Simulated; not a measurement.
# YOs2Ge2, PBE: a self-consistent calculation at fixed positions

Program: an electronic-structure code (development build), plane waves with its own PAW datasets. The cell is a known structure type with other elements put in, then strained and with its atoms displaced. It was generated, and needn't be a real material.

## Input

Lengths are in Å, energies in eV and positions fractional. Keys for the starting density, mixing and convergence are left out.

```yaml
crystal:
  lattice:
    - [-0.093359, 4.206093, -0.164522]
    - [4.229244, -0.093359, 0.029463]
    - [2.033643, 2.247894, -5.165681]
  atoms:
    - { symbol: "Y", position: [0.005743, 0.998385, 0.985774] }
    - { symbol: Os, position: [0.734675, 0.230324, 0.50488] }
    - { symbol: Os, position: [0.27701, 0.759351, 0.483818] }
    - { symbol: Ge, position: [0.382772, 0.38141, 0.254847] }
    - { symbol: Ge, position: [0.616276, 0.59356, 0.762473] }
kpoints:
  mp_grid: { grid: [5, 5, 4], shift: [0.5, 0.0, 0.5] }
magnetization:
  spin_polarized: false
scf:
  occupations: { method: fermi_dirac, width: 0.0134 }
  lower_state_search: "off"
hamiltonian:
  pseudopotentials: { kind: paw }
  xc: pbe
basis:
  ecutwfc: 420
```

## Result

- Free energy: -35209.2334 eV per cell, -7041.8467 eV per atom (its zero depends on the PAW datasets)
- Energy extrapolated to zero smearing: -35209.2320 eV per cell
- Valence electrons: 71
- k-points at the start of the run: 50
- Spin: not polarised

Electrons near each atom are the smooth valence density's integral over a sphere (radii in Å: Y 1.40, Os 1.40, Ge 1.40). The spheres may overlap, only waves up to 11 Å⁻¹ are summed, and the values aren't ionic charges.

| Atom | Electrons |
|---|---|
| Y 1 | 8.82 |
| Os 2 | 15.01 |
| Os 3 | 15.01 |
| Ge 4 | 13.65 |
| Ge 5 | 13.47 |

Long-wave Fourier components of the smooth valence density, as its integral over the cell times exp(-iG·r), in electrons:

| h k l | d, Å | Re | Im |
|---|---|---|---|
| 0 0 1 | 5.087 | -17.4 | -0.23 |
| 1 0 1 | 3.986 | -6.83 | 1.15 |
| 0 1 0 | 3.918 | -8.39 | -1.22 |
| 0 1 1 | 3.887 | -7.81 | 0.29 |
| 1 0 0 | 3.777 | -12.5 | -0.18 |
| 1 -1 0 | 3.044 | 6.28 | -0.44 |
| 1 1 1 | 2.914 | 6.42 | 0.28 |
| 1 0 2 | 2.741 | 17.6 | -0.71 |
| 1 -1 1 | 2.688 | 22.2 | -0.56 |
| 0 1 -1 | 2.659 | 12.6 | 1.08 |
| 0 1 2 | 2.631 | 17.1 | 0.35 |
| 1 1 2 | 2.579 | 17.2 | 1.72 |
| 1 0 -1 | 2.544 | 18.5 | -0.08 |
| 0 0 2 | 2.543 | 1.32 | 3.70 |

This state isn't known to be the ground state.
